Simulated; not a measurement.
# NbCd, a composed functional: a self-consistent calculation at fixed positions

Program: an electronic-structure code (development build), plane waves with its own PAW datasets. The cell is a known structure type with other elements put in, then strained and with its atoms displaced. It was generated, and needn't be a real material.

## Input

Lengths are in Å, energies in eV and positions fractional. Keys for the starting density, mixing and convergence are left out.

```yaml
crystal:
  lattice:
    - [3.499038, -0.002259, -0.014645]
    - [-0.002259, 3.494564, -0.00115]
    - [-0.014645, -0.00115, 3.511611]
  atoms:
    - { symbol: Nb, position: [0.512001, 0.501188, 0.47999] }
    - { symbol: Cd, position: [0.962258, 0.965101, 0.027175] }
kpoints:
  mp_grid: { grid: [5, 5, 5], shift: [0.0, 0.0, 0.0] }
magnetization:
  spin_polarized: false
scf:
  occupations: { method: methfessel_paxton, width: 0.1494 }
  lower_state_search: "off"
hamiltonian:
  pseudopotentials: { kind: paw }
  xc: { exchange: rpw86, correlation: none }
basis:
  ecutwfc: 420
```

## Result

- Free energy: -12764.8815 eV per cell, -6382.4408 eV per atom (its zero depends on the PAW datasets)
- Energy extrapolated to zero smearing: -12764.8784 eV per cell
- Valence electrons: 33
- k-points at the start of the run: 63
- Spin: not polarised

Electrons near each atom are the smooth valence density's integral over a sphere (radii in Å: Nb 1.40, Cd 1.40). The spheres may overlap, only waves up to 11 Å⁻¹ are summed, and the values aren't ionic charges.

| Atom | Electrons |
|---|---|
| Nb 1 | 11.07 |
| Cd 2 | 18.94 |

Long-wave Fourier components of the smooth valence density, as its integral over the cell times exp(-iG·r), in electrons:

| h k l | d, Å | Re | Im |
|---|---|---|---|
| 0 0 1 | 3.511 | 6.78 | -3.52 |
| 1 0 0 | 3.499 | 6.53 | 4.08 |
| 0 1 0 | 3.495 | 6.57 | 3.29 |
| 1 0 -1 | 2.489 | 15.8 | 3.55 |
| 0 1 -1 | 2.478 | 15.9 | 3.70 |
| 0 1 1 | 2.476 | 16.7 | 1.18 |
| 1 -1 0 | 2.474 | 16.7 | -0.15 |
| 1 1 0 | 2.471 | 15.5 | 4.65 |
| 1 0 1 | 2.468 | 16.7 | 1.03 |
| 1 -1 -1 | 2.028 | 5.45 | 2.47 |
| 1 1 -1 | 2.027 | 3.84 | 6.25 |
| 1 -1 1 | 2.017 | 5.42 | -1.63 |
| 1 1 1 | 2.015 | 5.14 | 2.45 |
| 0 0 2 | 1.756 | 10.1 | -1.82 |

This state isn't known to be the ground state.
